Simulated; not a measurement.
# Cs2La2Zn2Au6, a composed functional: a self-consistent calculation at fixed positions

Program: an electronic-structure code (development build), plane waves with its own PAW datasets. The cell is a known structure type with other elements put in, then strained and with its atoms displaced. It was generated, and needn't be a real material.

## Input

Lengths are in Å, energies in eV and positions fractional. Keys for the starting density, mixing and convergence are left out.

```yaml
crystal:
  lattice:
    - [4.148265, 0.015737, -0.045596]
    - [2.045305, -7.347366, 0.023602]
    - [0.121473, 0.067479, -11.015775]
  atoms:
    - { symbol: Cs, position: [0.740881, 0.497992, 0.730464] }
    - { symbol: Cs, position: [0.24076, 0.465563, 0.253258] }
    - { symbol: La, position: [0.958092, 0.974329, 0.9843] }
    - { symbol: La, position: [0.973683, 0.975632, 0.50702] }
    - { symbol: Zn, position: [0.447715, 0.094157, 0.747177] }
    - { symbol: Zn, position: [0.55303, 0.910236, 0.248783] }
    - { symbol: Au, position: [0.399197, 0.251324, 0.941465] }
    - { symbol: Au, position: [0.616895, 0.738457, 0.449771] }
    - { symbol: Au, position: [0.635205, 0.741614, 0.074942] }
    - { symbol: Au, position: [0.363639, 0.266684, 0.572278] }
    - { symbol: Au, position: [0.079567, 0.863535, 0.748843] }
    - { symbol: Au, position: [0.950905, 0.100213, 0.255186] }
kpoints:
  mp_grid: { grid: [5, 3, 2], shift: [0.0, 0.5, 0.0] }
magnetization:
  spin_polarized: false
scf:
  occupations: { method: fermi_dirac }
  lower_state_search: "off"
hamiltonian:
  pseudopotentials: { kind: paw }
  xc: { exchange: r2scan, correlation: pbesol }
basis:
  ecutwfc: 500
```

## Result

- Free energy: -109669.0528 eV per cell, -9139.0877 eV per atom (its zero depends on the PAW datasets)
- Energy extrapolated to zero smearing: -109668.9377 eV per cell
- Valence electrons: 178
- k-points at the start of the run: 16
- Spin: not polarised

Electrons near each atom are the smooth valence density's integral over a sphere (radii in Å: Cs 1.40, La 1.40, Zn 1.40, Au 1.40). The spheres may overlap, only waves up to 11 Å⁻¹ are summed, and the values aren't ionic charges.

| Atom | Electrons |
|---|---|
| Cs 1 | 6.73 |
| Cs 2 | 6.70 |
| La 3 | 8.36 |
| La 4 | 8.34 |
| Zn 5 | 11.59 |
| Zn 6 | 11.69 |
| Au 7 | 17.94 |
| Au 8 | 17.99 |
| Au 9 | 18.04 |
| Au 10 | 17.97 |
| Au 11 | 18.02 |
| Au 12 | 17.99 |

Long-wave Fourier components of the smooth valence density, as its integral over the cell times exp(-iG·r), in electrons:

| h k l | d, Å | Re | Im |
|---|---|---|---|
| 0 0 1 | 11.013 | -2.51 | 2.02 |
| 0 1 0 | 7.355 | 43.5 | 3.84 |
| 0 1 -1 | 6.151 | -11.8 | 0.60 |
| 0 1 1 | 6.082 | 15.9 | -2.91 |
| 0 0 2 | 5.507 | -5.80 | -5.61 |
| 0 1 -2 | 4.434 | -20.6 | -1.68 |
| 0 1 2 | 4.382 | -16.4 | 4.56 |
| 1 0 0 | 4.000 | -21.7 | 1.17 |
| 1 1 0 | 3.984 | -19.0 | 5.72 |
| 1 0 1 | 3.789 | 22.2 | 0.84 |
| 1 1 1 | 3.768 | -22.4 | 6.39 |
| 1 0 -1 | 3.730 | -24.4 | 3.75 |
| 1 1 -1 | 3.725 | 21.4 | 2.01 |
| 0 2 0 | 3.677 | -26.4 | 5.12 |

This state isn't known to be the ground state.
